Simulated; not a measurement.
# O6CoReSr2, PBE: a self-consistent calculation at fixed positions

Program: an electronic-structure code (development build), plane waves with its own PAW datasets. The cell is a slab in vacuum. It was generated, and needn't be a real material.

## Input

Lengths are in Å, energies in eV and positions fractional. Keys for the starting density, mixing and convergence are left out.

```yaml
crystal:
  lattice:
    - [7.73871, 0.0, 0.0]
    - [0.050309, 5.503159, 0.0]
    - [0.0, 0.0, 18.58276987]
  atoms:
    - { symbol: O, position: [0.172129, 0.390063, 0.54032134] }
    - { symbol: O, position: [0.880985, 0.171278, 0.4726283] }
    - { symbol: O, position: [0.603994, 0.379183, 0.53600017] }
    - { symbol: O, position: [0.395389, 0.095128, 0.45741297] }
    - { symbol: Co, position: [0.129338, 0.143715, 0.46500572] }
    - { symbol: Re, position: [0.636016, 0.135707, 0.46461724] }
    - { symbol: Sr, position: [0.390743, 0.640061, 0.46368696] }
    - { symbol: Sr, position: [0.885212, 0.630638, 0.46380212] }
    - { symbol: O, position: [0.138942, 0.864814, 0.54258703] }
    - { symbol: O, position: [0.637658, 0.882011, 0.53894223] }
kpoints:
  mp_grid: { grid: [3, 3, 1], shift: [0.5, 0.5, 0.0] }
magnetization:
  spin_polarized: false
scf:
  occupations: { method: fermi_dirac, width: 0.0144 }
  lower_state_search: "off"
hamiltonian:
  pseudopotentials: { kind: paw }
  xc: pbe
efield:
  axis: 3
  dipole_correction: true
basis:
  ecutwfc: 420
```

## Result

- Free energy: -26480.2048 eV per cell, -2648.0205 eV per atom (its zero depends on the PAW datasets)
- Energy extrapolated to zero smearing: -26480.2000 eV per cell
- Valence electrons: 88
- k-points at the start of the run: 5
- Spin: not polarised

Electrons near each atom are the smooth valence density's integral over a sphere (radii in Å: O 0.95, Co 1.39, Re 1.40, Sr 1.40). The spheres may overlap, only waves up to 11 Å⁻¹ are summed, and the values aren't ionic charges.

| Atom | Electrons |
|---|---|
| O 1 | 5.36 |
| O 2 | 5.66 |
| O 3 | 5.52 |
| O 4 | 5.65 |
| Co 5 | 16.63 |
| Re 6 | 14.16 |
| Sr 7 | 8.04 |
| Sr 8 | 7.99 |
| O 9 | 5.33 |
| O 10 | 5.48 |

Long-wave Fourier components of the smooth valence density, as its integral over the cell times exp(-iG·r), in electrons:

| h k l | d, Å | Re | Im |
|---|---|---|---|
| 0 0 1 | 18.583 | -84.4 | -7.76 |
| 0 0 2 | 9.291 | 74.4 | 14.2 |
| 1 0 0 | 7.738 | -0.18 | -2.68 |
| 1 0 1 | 7.144 | 0.17 | 2.44 |
| 1 0 -1 | 7.144 | -0.14 | 2.71 |
| 0 0 3 | 6.194 | -59.8 | -18.6 |
| 1 0 2 | 5.946 | 0.30 | -1.77 |
| 1 0 -2 | 5.946 | 0.52 | -2.71 |
| 0 1 0 | 5.503 | 14.4 | -17.5 |
| 0 1 1 | 5.277 | -18.1 | 13.6 |
| 0 1 -1 | 5.277 | -9.73 | 20.4 |
| 1 0 3 | 4.836 | -1.13 | 0.50 |
| 1 0 -3 | 4.836 | -0.70 | 2.68 |
| 0 1 2 | 4.735 | 20.3 | -9.10 |

This state isn't known to be the ground state.
